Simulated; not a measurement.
# Ca2Rh2Cl6, r2SCAN: a self-consistent calculation at fixed positions

Program: an electronic-structure code (development build), plane waves with its own PAW datasets. The cell is a known structure type with other elements put in, at an estimated volume. It was generated, and needn't be a real material.

## Input

Lengths are in Å, energies in eV and positions fractional. Keys for the starting density, mixing and convergence are left out.

```yaml
crystal:
  lattice:
    - [3.85399833, 0.0, 0.0]
    - [1.92699917, -6.05771997, 0.0]
    - [0.0, 0.0, -8.95281638]
  atoms:
    - { symbol: Ca, position: [0.2496, 0.5008, 0.75] }
    - { symbol: Ca, position: [0.7504, 0.4992, 0.25] }
    - { symbol: Rh, position: [0.0, 0.0, 0.0] }
    - { symbol: Rh, position: [0.0, 0.0, 0.5] }
    - { symbol: Cl, position: [0.92512, 0.14976, 0.75] }
    - { symbol: Cl, position: [0.07488, 0.85024, 0.25] }
    - { symbol: Cl, position: [0.62673, 0.74654, 0.95006] }
    - { symbol: Cl, position: [0.37327, 0.25346, 0.45006] }
    - { symbol: Cl, position: [0.37327, 0.25346, 0.04994] }
    - { symbol: Cl, position: [0.62673, 0.74654, 0.54994] }
kpoints:
  mp_grid: { grid: [5, 3, 2], shift: [0.5, 0.5, 0.0] }
magnetization:
  spin_polarized: false
scf:
  occupations: { method: fermi_dirac }
  lower_state_search: "off"
hamiltonian:
  pseudopotentials: { kind: paw }
  xc: r2scan
basis:
  ecutwfc: 500
```

## Result

- Free energy: -22988.7319 eV per cell, -2298.8732 eV per atom (its zero depends on the PAW datasets)
- Energy extrapolated to zero smearing: -22988.5700 eV per cell
- Valence electrons: 96
- k-points at the start of the run: 16
- Spin: not polarised

Electrons near each atom are the smooth valence density's integral over a sphere (radii in Å: Ca 1.40, Rh 1.40, Cl 1.28). The spheres may overlap, only waves up to 11 Å⁻¹ are summed, and the values aren't ionic charges.

| Atom | Electrons |
|---|---|
| Ca 1 | 8.28 |
| Ca 2 | 8.28 |
| Rh 3 | 16.23 |
| Rh 4 | 16.23 |
| Cl 5 | 6.34 |
| Cl 6 | 6.34 |
| Cl 7 | 6.30 |
| Cl 8 | 6.30 |
| Cl 9 | 6.30 |
| Cl 10 | 6.30 |

Long-wave Fourier components of the smooth valence density, as its integral over the cell times exp(-iG·r), in electrons:

| h k l | d, Å | Re | Im |
|---|---|---|---|
| 0 1 0 | 6.058 | 20.2 | 0.00 |
| 0 1 1 | 5.017 | 2.02 | 0.00 |
| 0 1 -1 | 5.017 | -2.02 | 0.00 |
| 0 0 2 | 4.476 | 19.4 | 0.00 |
| 1 0 0 | 3.673 | 20.2 | 0.00 |
| 1 1 0 | 3.673 | 20.2 | 0.00 |
| 0 1 2 | 3.600 | 31.6 | 0.00 |
| 0 1 -2 | 3.600 | 31.6 | 0.00 |
| 1 0 1 | 3.398 | 4.81 | 0.00 |
| 1 0 -1 | 3.398 | -4.81 | 0.00 |
| 1 1 1 | 3.398 | -4.81 | 0.00 |
| 1 1 -1 | 3.398 | 4.81 | 0.00 |
| 0 2 0 | 3.029 | 16.4 | 0.00 |
| 0 2 1 | 2.869 | 6.45 | 0.00 |

This state isn't known to be the ground state.
